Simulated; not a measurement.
# S2Ti, PBE0: a self-consistent calculation at fixed positions

Program: an electronic-structure code (development build), plane waves with its own PAW datasets. The cell is a known structure type with other elements put in, at an estimated volume. It was generated, and needn't be a real material.

## Input

Lengths are in Å, energies in eV and positions fractional. Keys for the starting density, mixing and convergence are left out.

```yaml
crystal:
  lattice:
    - [3.30582, 0.0, 0.0]
    - [1.65291, -2.898409, 0.0]
    - [0.0, 0.0, -14.787581]
  atoms:
    - { symbol: S, position: [0.267, 0.466, 0.3952], spin: 0.0 }
    - { symbol: S, position: [0.267, 0.466, 0.6048], spin: 0.0 }
    - { symbol: Ti, position: [0.932, 0.136, 0.5], spin: 1.0 }
kpoints:
  mp_grid: { grid: [4, 4, 1], shift: [0, 0, 0] }
magnetization:
  spin_polarized: true
scf:
  occupations: { method: gaussian, width: 0.0126 }
hamiltonian:
  pseudopotentials: { kind: paw }
  xc: pbe0
basis:
  ecutwfc: 420
```

## Result

The hybrid ran on the mesh above. Its free energy and density were then corrected to a 6×6×2 mesh, by adding the change that a PBE run showed between the two meshes.

- Free energy: -4308.4980 eV per cell, -1436.1660 eV per atom (its zero depends on the PAW datasets)
- Valence electrons: 24
- k-points at the start of the run: 7
- Spin: collinear, with every site's spin moment under 0.01 μB

Electrons near each atom are the smooth valence density's integral over a sphere (radii in Å: S 1.32, Ti 1.40). The spheres may overlap, only waves up to 11 Å⁻¹ are summed, and the values aren't ionic charges.

| Atom | Electrons |
|---|---|
| S 1 | 5.35 |
| S 2 | 5.35 |
| Ti 3 | 10.95 |

Long-wave Fourier components of the smooth valence density, as its integral over the cell times exp(-iG·r), in electrons:

| h k l | d, Å | Re | Im |
|---|---|---|---|
| 0 0 1 | 14.788 | -20.8 | 0.00 |
| 0 0 2 | 7.394 | 13.3 | 0.00 |
| 0 0 3 | 4.929 | -6.07 | 0.00 |
| 0 0 4 | 3.697 | 2.22 | 0.00 |
| 0 0 5 | 2.958 | -1.96 | 0.00 |
| 0 1 0 | 2.898 | -0.30 | -6.37 |
| 1 0 0 | 2.872 | 5.82 | -2.02 |
| 1 1 0 | 2.872 | 5.82 | 2.02 |
| 0 1 1 | 2.844 | -0.76 | 6.04 |
| 0 1 -1 | 2.844 | -0.76 | 6.04 |
| 1 0 1 | 2.819 | -5.84 | 0.93 |
| 1 0 -1 | 2.819 | -5.84 | 0.93 |
| 1 1 1 | 2.819 | -5.84 | -0.93 |
| 1 1 -1 | 2.819 | -5.84 | -0.93 |

This state isn't known to be the ground state. A hybrid can settle in a wrong state on a partly filled d or f shell, so these values are doubtful.
